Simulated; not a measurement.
# Au2P3K4Ca3N, BLYP: a self-consistent calculation at fixed positions

Program: an electronic-structure code (development build), plane waves with its own PAW datasets. The cell is a stack of two films. It was generated, and needn't be a real material.

## Input

Lengths are in Å, energies in eV and positions fractional. Keys for the starting density, mixing and convergence are left out.

```yaml
crystal:
  lattice:
    - [5.551531, -0.022586, -0.034032]
    - [-0.026575, 6.454752, 0.046433]
    - [-0.062822, 0.072849, 10.198833]
  atoms:
    - { symbol: Au, position: [0.940469, 0.872329, 0.575395] }
    - { symbol: Au, position: [0.440634, 0.876113, 0.582138] }
    - { symbol: P, position: [0.690916, 0.42656, 0.103318] }
    - { symbol: P, position: [0.190439, 0.054874, 0.421961] }
    - { symbol: K, position: [0.6883, 0.915186, 0.24029] }
    - { symbol: K, position: [0.194772, 0.563419, 0.278892] }
    - { symbol: K, position: [0.189552, 0.126856, 0.062237] }
    - { symbol: K, position: [0.696421, 0.353521, 0.46215] }
    - { symbol: Ca, position: [0.293053, 0.162372, 0.745387] }
    - { symbol: Ca, position: [0.803069, 0.907755, 0.89486] }
    - { symbol: Ca, position: [0.799555, 0.414655, 0.904105] }
    - { symbol: "N", position: [0.802809, 0.151364, 0.745638] }
    - { symbol: P, position: [0.296887, 0.660308, 0.747119] }
kpoints:
  mp_grid: { grid: [3, 3, 2], shift: [0.0, 0.0, 0.5] }
magnetization:
  spin_polarized: false
scf:
  occupations: { method: fermi_dirac, width: 0.0122 }
  lower_state_search: "off"
hamiltonian:
  pseudopotentials: { kind: paw }
  xc: blyp
basis:
  ecutwfc: 420
```

## Result

- Free energy: -40660.0379 eV per cell, -3127.6952 eV per atom (its zero depends on the PAW datasets)
- Energy extrapolated to zero smearing: -40660.0367 eV per cell
- Valence electrons: 124
- k-points at the start of the run: 9
- Spin: not polarised

Electrons near each atom are the smooth valence density's integral over a sphere (radii in Å: Au 1.40, P 1.39, K 1.40, Ca 1.40, N 1.02). The spheres may overlap, only waves up to 11 Å⁻¹ are summed, and the values aren't ionic charges.

| Atom | Electrons |
|---|---|
| Au 1 | 17.85 |
| Au 2 | 18.06 |
| P 3 | 4.62 |
| P 4 | 4.53 |
| K 5 | 7.85 |
| K 6 | 7.84 |
| K 7 | 7.88 |
| K 8 | 7.83 |
| Ca 9 | 8.48 |
| Ca 10 | 8.63 |
| Ca 11 | 8.95 |
| N 12 | 4.61 |
| P 13 | 4.40 |

Long-wave Fourier components of the smooth valence density, as its integral over the cell times exp(-iG·r), in electrons:

| h k l | d, Å | Re | Im |
|---|---|---|---|
| 0 0 1 | 10.197 | -19.3 | 20.4 |
| 0 1 0 | 6.454 | 28.9 | 8.73 |
| 1 0 0 | 5.551 | 3.33 | 8.63 |
| 0 1 1 | 5.489 | -19.1 | -3.95 |
| 0 1 -1 | 5.419 | -13.8 | -35.5 |
| 0 0 2 | 5.099 | 6.78 | -13.2 |
| 1 0 -1 | 4.901 | 7.70 | 5.95 |
| 1 0 1 | 4.851 | 2.87 | 7.52 |
| 1 -1 0 | 4.225 | 0.97 | -2.29 |
| 1 1 0 | 4.192 | 1.30 | -2.67 |
| 0 1 2 | 4.029 | 20.6 | -15.5 |
| 0 1 -2 | 3.973 | -7.97 | 23.2 |
| 1 -1 -1 | 3.929 | 2.44 | 0.70 |
| 1 -1 1 | 3.878 | 11.9 | 3.07 |

This state isn't known to be the ground state.
